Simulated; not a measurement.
# Bi4Y2I2O8, PBE: a self-consistent calculation at fixed positions

Program: an electronic-structure code (development build), plane waves with its own PAW datasets. The cell is a slab in vacuum. It was generated, and needn't be a real material.

## Input

Lengths are in Å, energies in eV and positions fractional. Keys for the starting density, mixing and convergence are left out.

```yaml
crystal:
  lattice:
    - [4.057498, 0.0, 0.0]
    - [-0.137589, 9.695789, 0.0]
    - [0.0, 0.0, 17.623039]
  atoms:
    - { symbol: Bi, position: [0.476996, 0.726618, 0.053264] }
    - { symbol: Bi, position: [0.477013, 0.767771, 0.268997] }
    - { symbol: Bi, position: [0.517287, 0.271498, 0.044966] }
    - { symbol: Bi, position: [0.507314, 0.295976, 0.262032] }
    - { symbol: "Y", position: [0.009555, 0.003673, 0.168533] }
    - { symbol: "Y", position: [0.015054, 0.054279, 0.3844] }
    - { symbol: I, position: [0.053, 0.524505, 0.164076] }
    - { symbol: I, position: [0.923171, 0.512083, 0.388248] }
    - { symbol: O, position: [0.047288, 0.842638, 0.05317] }
    - { symbol: O, position: [0.054121, 0.885321, 0.289709] }
    - { symbol: O, position: [0.510163, 0.888633, 0.156561] }
    - { symbol: O, position: [0.458403, 0.903542, 0.378982] }
    - { symbol: O, position: [0.014443, 0.136614, 0.06965] }
    - { symbol: O, position: [0.979042, 0.174621, 0.282691] }
    - { symbol: O, position: [0.548022, 0.164882, 0.150754] }
    - { symbol: O, position: [0.481634, 0.173462, 0.391104] }
kpoints:
  mp_grid: { grid: [5, 2, 1], shift: [0.0, 0.5, 0.0] }
magnetization:
  spin_polarized: false
scf:
  occupations: { method: fermi_dirac }
  lower_state_search: "off"
hamiltonian:
  pseudopotentials: { kind: paw }
  xc: pbe
basis:
  ecutwfc: 420
```

## Result

- Free energy: -76850.7173 eV per cell, -4803.1698 eV per atom (its zero depends on the PAW datasets)
- Energy extrapolated to zero smearing: -76850.5830 eV per cell
- Valence electrons: 164
- k-points at the start of the run: 5
- Spin: not polarised

Electrons near each atom are the smooth valence density's integral over a sphere (radii in Å: Bi 1.40, Y 1.40, I 1.40, O 0.95). The spheres may overlap, only waves up to 11 Å⁻¹ are summed, and the values aren't ionic charges.

| Atom | Electrons |
|---|---|
| Bi 1 | 12.66 |
| Bi 2 | 12.70 |
| Bi 3 | 12.64 |
| Bi 4 | 12.55 |
| Y 5 | 8.88 |
| Y 6 | 8.93 |
| I 7 | 15.09 |
| I 8 | 15.02 |
| O 9 | 5.56 |
| O 10 | 5.65 |
| O 11 | 5.64 |
| O 12 | 5.50 |
| O 13 | 5.53 |
| O 14 | 5.64 |
| O 15 | 5.62 |
| O 16 | 5.53 |

Long-wave Fourier components of the smooth valence density, as the integral over the cell of the density times exp(-iG·r), in electrons:

| h k l | d, Å | Re | Im |
|---|---|---|---|
| 0 0 1 | 17.623 | 24.1 | -113 |
| 0 1 0 | 9.696 | 10.5 | -3.43 |
| 0 0 2 | 8.812 | -18.0 | -9.66 |
| 0 1 1 | 8.495 | 0.22 | -4.98 |
| 0 1 -1 | 8.495 | 4.23 | 11.4 |
| 0 1 2 | 6.521 | 0.88 | -0.78 |
| 0 1 -2 | 6.521 | -6.92 | -0.23 |
| 0 0 3 | 5.874 | 18.0 | -30.1 |
| 0 1 3 | 5.024 | 3.47 | -1.97 |
| 0 1 -3 | 5.024 | 6.75 | -0.02 |
| 0 2 0 | 4.848 | -9.89 | -1.28 |
| 0 2 1 | 4.674 | -23.0 | 2.75 |
| 0 2 -1 | 4.674 | -25.7 | -0.37 |
| 0 0 4 | 4.406 | -15.2 | -13.9 |

This state isn't known to be the ground state.
